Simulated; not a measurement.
# BaP2Ag2, r2SCAN: a self-consistent calculation at fixed positions

Program: an electronic-structure code (development build), plane waves with its own PAW datasets. The cell is a known structure type with other elements put in, at an estimated volume. It was generated, and needn't be a real material.

## Input

Lengths are in Å, energies in eV and positions fractional. Keys for the starting density, mixing and convergence are left out.

```yaml
crystal:
  lattice:
    - [0.0, 4.189032, 0.0]
    - [4.189032, 0.0, 0.0]
    - [2.094516, 2.094516, -6.776436]
  atoms:
    - { symbol: Ba, position: [0.0, 0.0, 0.0] }
    - { symbol: P, position: [0.357, 0.357, 0.286] }
    - { symbol: P, position: [0.643, 0.643, 0.714] }
    - { symbol: Ag, position: [0.75, 0.25, 0.5] }
    - { symbol: Ag, position: [0.25, 0.75, 0.5] }
kpoints:
  mp_grid: { grid: [5, 5, 3], shift: [0.0, 0.0, 0.0] }
magnetization:
  spin_polarized: false
scf:
  occupations: { method: fermi_dirac }
  lower_state_search: "off"
hamiltonian:
  pseudopotentials: { kind: paw }
  xc: r2scan
basis:
  ecutwfc: 500
```

## Result

- Free energy: -22692.6358 eV per cell, -4538.5272 eV per atom (its zero depends on the PAW datasets)
- Energy extrapolated to zero smearing: -22692.5964 eV per cell
- Valence electrons: 58
- k-points at the start of the run: 24
- Spin: not polarised

Electrons near each atom are the smooth valence density's integral over a sphere (radii in Å: Ba 1.40, P 1.39, Ag 1.40). The spheres may overlap, only waves up to 11 Å⁻¹ are summed, and the values aren't ionic charges.

| Atom | Electrons |
|---|---|
| Ba 1 | 7.31 |
| P 2 | 4.47 |
| P 3 | 4.47 |
| Ag 4 | 18.21 |
| Ag 5 | 18.21 |

Long-wave Fourier components of the smooth valence density, as its integral over the cell times exp(-iG·r), in electrons:

| h k l | d, Å | Re | Im |
|---|---|---|---|
| 0 0 1 | 6.776 | -28.9 | 0.00 |
| 0 1 0 | 4.002 | 1.51 | 0.00 |
| 0 1 1 | 4.002 | 1.51 | 0.00 |
| 1 0 0 | 4.002 | 1.51 | 0.00 |
| 1 0 1 | 4.002 | 1.51 | 0.00 |
| 0 0 2 | 3.388 | 27.3 | 0.00 |
| 0 1 2 | 3.072 | 6.82 | 0.00 |
| 0 1 -1 | 3.072 | 6.82 | 0.00 |
| 1 0 2 | 3.072 | 6.82 | 0.00 |
| 1 0 -1 | 3.072 | 6.82 | 0.00 |
| 1 1 1 | 2.962 | -18.3 | 0.00 |
| 1 -1 0 | 2.962 | -18.3 | 0.00 |
| 1 1 0 | 2.714 | 25.6 | 0.00 |
| 1 1 2 | 2.714 | 25.6 | 0.00 |

This state isn't known to be the ground state.
